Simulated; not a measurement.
# CsO2Cu3, PBE +U: a self-consistent calculation at fixed positions

Program: an electronic-structure code (development build), plane waves with its own PAW datasets. The cell matches entry 1534985 of the Crystallography Open Database, at 1.011 times its volume per atom.

## Input

Lengths are in Å, energies in eV and positions fractional. Keys for the starting density, mixing and convergence are left out.

```yaml
crystal:
  lattice:
    - [5.26973573, 0.0, 0.0]
    - [-2.63486786, 4.56372163, 0.0]
    - [0.0, 0.0, 5.46245749]
  atoms:
    - { symbol: Cs, position: [0.0, 0.0, 0.5] }
    - { symbol: O, position: [0.3333, 0.6667, 0.19] }
    - { symbol: O, position: [0.6667, 0.3333, 0.81] }
    - { symbol: Cu, position: [0.5, 0.5, 0.0] }
    - { symbol: Cu, position: [0.5, 0.0, 0.0] }
    - { symbol: Cu, position: [0.0, 0.5, 0.0] }
kpoints:
  mp_grid: { grid: [4, 4, 4], shift: [0.0, 0.0, 0.5] }
magnetization:
  spin_polarized: true
scf:
  occupations: { method: methfessel_paxton, width: 0.1042 }
hamiltonian:
  pseudopotentials: { kind: paw }
  xc: pbe
  hubbard:
    projectors: all-electron-ortho-atomic
    sites: [{ species: Cu, l: d, u_eff: 1.62 }]
basis:
  ecutwfc: 420
```

## Result

- Free energy: -26679.9055 eV per cell, -4446.6509 eV per atom (its zero depends on the PAW datasets)
- Energy extrapolated to zero smearing: -26679.9055 eV per cell
- Valence electrons: 78
- k-points at the start of the run: 20
- Spin: collinear, with every site's spin moment under 0.01 μB

Electrons near each atom are the smooth valence density's integral over a sphere (radii in Å: Cs 1.40, O 0.95, Cu 1.40). The spheres may overlap, only waves up to 11 Å⁻¹ are summed, and the values aren't ionic charges.

| Atom | Electrons |
|---|---|
| Cs 1 | 6.72 |
| O 2 | 5.68 |
| O 3 | 5.68 |
| Cu 4 | 19.17 |
| Cu 5 | 19.17 |
| Cu 6 | 19.17 |

Long-wave Fourier components of the smooth valence density, as its integral over the cell times exp(-iG·r), in electrons:

| h k l | d, Å | Re | Im |
|---|---|---|---|
| 0 0 1 | 5.463 | 49.9 | 0.00 |
| 1 -1 0 | 4.564 | -16.7 | 0.00 |
| 0 1 0 | 4.564 | -16.7 | 0.00 |
| 1 0 0 | 4.564 | -16.7 | 0.00 |
| 1 -1 1 | 3.502 | -13.3 | 0.00 |
| 1 -1 -1 | 3.502 | -28.9 | 0.00 |
| 0 1 1 | 3.502 | -13.3 | 0.00 |
| 0 1 -1 | 3.502 | -28.9 | 0.00 |
| 1 0 1 | 3.502 | -28.9 | 0.00 |
| 1 0 -1 | 3.502 | -13.3 | 0.00 |
| 0 0 2 | 2.731 | 38.0 | 0.00 |
| 1 -2 0 | 2.635 | -3.42 | 0.00 |
| 2 -1 0 | 2.635 | -3.42 | 0.00 |
| 1 1 0 | 2.635 | -3.42 | 0.00 |

This state isn't known to be the ground state.
